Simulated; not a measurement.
# Bi3Tb, PBE: a self-consistent calculation at fixed positions

Program: an electronic-structure code (development build), plane waves with its own PAW datasets. The cell is a known structure type with other elements put in, then strained and with its atoms displaced. It was generated, and needn't be a real material.

## Input

Lengths are in Å, energies in eV and positions fractional. Keys for the starting density, mixing and convergence are left out.

```yaml
crystal:
  lattice:
    - [0.061008, 4.218088, 4.237399]
    - [4.096912, 0.059669, 4.238739]
    - [4.200982, 4.323497, -0.044401]
  atoms:
    - { symbol: Bi, position: [0.515362, 0.468426, 0.488452] }
    - { symbol: Tb, position: [0.00532, 0.985231, 0.000521] }
    - { symbol: Bi, position: [0.184671, 0.28283, 0.242368] }
    - { symbol: Bi, position: [0.723424, 0.726633, 0.781505] }
kpoints:
  mp_grid: { grid: [4, 4, 4], shift: [0.5, 0.0, 0.5] }
magnetization:
  spin_polarized: false
scf:
  occupations: { method: fermi_dirac }
  lower_state_search: "off"
hamiltonian:
  pseudopotentials: { kind: paw }
  xc: pbe
basis:
  ecutwfc: 420
```

## Result

- Free energy: -47129.1470 eV per cell, -11782.2868 eV per atom (its zero depends on the PAW datasets)
- Energy extrapolated to zero smearing: -47128.6836 eV per cell
- Valence electrons: 64
- k-points at the start of the run: 32
- Spin: not polarised

Electrons near each atom are the smooth valence density's integral over a sphere (radii in Å: Bi 1.40, Tb 1.40). The spheres may overlap, only waves up to 11 Å⁻¹ are summed, and the values aren't ionic charges.

| Atom | Electrons |
|---|---|
| Bi 1 | 12.66 |
| Tb 2 | 16.74 |
| Bi 3 | 12.78 |
| Bi 4 | 12.76 |

Long-wave Fourier components of the smooth valence density, as its integral over the cell times exp(-iG·r), in electrons:

| h k l | d, Å | Re | Im |
|---|---|---|---|
| 0 0 1 | 4.954 | 6.64 | -1.09 |
| 1 1 1 | 4.886 | 2.37 | -1.43 |
| 0 1 0 | 4.790 | -0.09 | -0.69 |
| 1 0 0 | 4.790 | 6.46 | 1.31 |
| 1 1 0 | 4.260 | 4.28 | -3.55 |
| 1 0 1 | 4.238 | 4.70 | -5.19 |
| 0 1 1 | 4.116 | 3.32 | 6.22 |
| 0 1 -1 | 3.020 | 34.6 | 2.82 |
| 1 1 2 | 3.013 | 34.8 | 4.22 |
| 2 1 1 | 2.989 | 33.1 | 7.87 |
| 1 0 -1 | 2.975 | 33.9 | 3.89 |
| 1 2 1 | 2.945 | 33.5 | 6.84 |
| 1 -1 0 | 2.896 | 32.1 | 0.90 |
| 1 0 2 | 2.588 | -0.86 | -1.45 |

This state isn't known to be the ground state.
